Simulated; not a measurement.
# Lu6P6O24, PBE: a self-consistent calculation at fixed positions

Program: an electronic-structure code (development build), plane waves with its own PAW datasets. The cell is a slab in vacuum. It was generated, and needn't be a real material.

## Input

Lengths are in Å, energies in eV and positions fractional. Keys for the starting density, mixing and convergence are left out.

```yaml
crystal:
  lattice:
    - [5.486105, 0.0, 0.0]
    - [-2.339352, 4.886684, 0.0]
    - [0.0, 0.0, 30.50198737]
  atoms:
    - { symbol: Lu, position: [0.579898, 0.666696, 0.40576867] }
    - { symbol: Lu, position: [0.087506, 0.171019, 0.5631116] }
    - { symbol: Lu, position: [0.576997, 0.663215, 0.71832214] }
    - { symbol: Lu, position: [0.104352, 0.66929, 0.32888428] }
    - { symbol: Lu, position: [0.599883, 0.174007, 0.48651498] }
    - { symbol: Lu, position: [0.100323, 0.661626, 0.64208043] }
    - { symbol: P, position: [0.58988, 0.185538, 0.32773323] }
    - { symbol: P, position: [0.080064, 0.663766, 0.48848579] }
    - { symbol: P, position: [0.573341, 0.159557, 0.63835795] }
    - { symbol: P, position: [0.085769, 0.180389, 0.40938489] }
    - { symbol: P, position: [0.570831, 0.660375, 0.56208672] }
    - { symbol: P, position: [0.075098, 0.151845, 0.72132963] }
    - { symbol: O, position: [0.501042, 0.905521, 0.35864562] }
    - { symbol: O, position: [0.013316, 0.42417, 0.51470838] }
    - { symbol: O, position: [0.502535, 0.930013, 0.66649675] }
    - { symbol: O, position: [0.011837, 0.907936, 0.38065064] }
    - { symbol: O, position: [0.518043, 0.407226, 0.53694509] }
    - { symbol: O, position: [0.013543, 0.926617, 0.69032575] }
    - { symbol: O, position: [0.347166, 0.104695, 0.29824785] }
    - { symbol: O, position: [0.849673, 0.604973, 0.45503961] }
    - { symbol: O, position: [0.350476, 0.090364, 0.61329969] }
    - { symbol: O, position: [0.345637, 0.605779, 0.27867037] }
    - { symbol: O, position: [0.846482, 0.107708, 0.43317035] }
    - { symbol: O, position: [0.340989, 0.617701, 0.58823848] }
    - { symbol: O, position: [0.14948, 0.410673, 0.37642938] }
    - { symbol: O, position: [0.655128, 0.921003, 0.5322575] }
    - { symbol: O, position: [0.148096, 0.40515, 0.69018408] }
    - { symbol: O, position: [0.830986, 0.255416, 0.30058906] }
    - { symbol: O, position: [0.309614, 0.725872, 0.46174596] }
    - { symbol: O, position: [0.824844, 0.213958, 0.61339709] }
    - { symbol: O, position: [0.857598, 0.763151, 0.28026561] }
    - { symbol: O, position: [0.326671, 0.231976, 0.43226058] }
    - { symbol: O, position: [0.833269, 0.728543, 0.59324408] }
    - { symbol: O, position: [0.647374, 0.402544, 0.35771298] }
    - { symbol: O, position: [0.160758, 0.914962, 0.5136444] }
    - { symbol: O, position: [0.624698, 0.376005, 0.66527339] }
kpoints:
  mp_grid: { grid: [4, 4, 1], shift: [0.0, 0.0, 0.0] }
magnetization:
  spin_polarized: false
scf:
  occupations: { method: fermi_dirac }
  lower_state_search: "off"
hamiltonian:
  pseudopotentials: { kind: paw }
  xc: pbe
efield:
  axis: 3
  dipole_correction: true
  amplitude: 0.187
basis:
  ecutwfc: 420
```

## Result

- Free energy: -106565.7059 eV per cell, -2960.1585 eV per atom (its zero depends on the PAW datasets)
- Energy extrapolated to zero smearing: -106565.5010 eV per cell
- Valence electrons: 324
- k-points at the start of the run: 10
- Spin: not polarised

Electrons near each atom are the smooth valence density's integral over a sphere (radii in Å: Lu 1.40, P 1.39, O 0.95). The spheres may overlap, only waves up to 11 Å⁻¹ are summed, and the values aren't ionic charges.

| Atom | Electrons |
|---|---|
| Lu 1 | 23.16 |
| Lu 2 | 23.14 |
| Lu 3 | 22.77 |
| Lu 4 | 23.27 |
| Lu 5 | 23.19 |
| Lu 6 | 23.20 |
| P 7 | 10.54 |
| P 8 | 11.68 |
| P 9 | 13.10 |
| P 10 | 11.18 |
| P 11 | 10.21 |
| P 12 | 7.28 |
| O 13 | 5.88 |
| O 14 | 6.11 |
| O 15 | 6.13 |
| O 16 | 5.90 |
| O 17 | 6.03 |
| O 18 | 6.01 |
| O 19 | 5.80 |
| O 20 | 5.95 |
| O 21 | 6.21 |
| O 22 | 5.22 |
| O 23 | 6.12 |
| O 24 | 6.10 |
| O 25 | 6.00 |
| O 26 | 5.95 |
| O 27 | 5.93 |
| O 28 | 5.89 |
| O 29 | 6.10 |
| O 30 | 6.03 |
| O 31 | 5.19 |
| O 32 | 6.09 |
| O 33 | 5.87 |
| O 34 | 6.09 |
| O 35 | 6.07 |
| O 36 | 6.16 |

Long-wave Fourier components of the smooth valence density, as its integral over the cell times exp(-iG·r), in electrons:

| h k l | d, Å | Re | Im |
|---|---|---|---|
| 0 0 1 | 30.502 | -218 | 9.14 |
| 0 0 2 | 15.251 | 21.6 | -3.04 |
| 0 0 3 | 10.167 | 68.2 | -6.40 |
| 0 0 4 | 7.625 | -21.1 | 1.97 |
| 0 0 5 | 6.100 | -34.8 | 8.58 |
| 0 0 6 | 5.084 | 19.6 | -7.27 |
| 1 0 0 | 4.948 | -2.43 | -5.81 |
| 0 1 0 | 4.887 | -17.2 | 27.5 |
| 1 0 1 | 4.885 | 0.79 | 0.59 |
| 1 0 -1 | 4.885 | 0.69 | 4.43 |
| 0 1 1 | 4.825 | 4.24 | -0.52 |
| 0 1 -1 | 4.825 | 0.76 | -3.25 |
| 1 0 2 | 4.707 | -15.6 | -9.99 |
| 1 0 -2 | 4.707 | 8.50 | 24.3 |

This state isn't known to be the ground state.
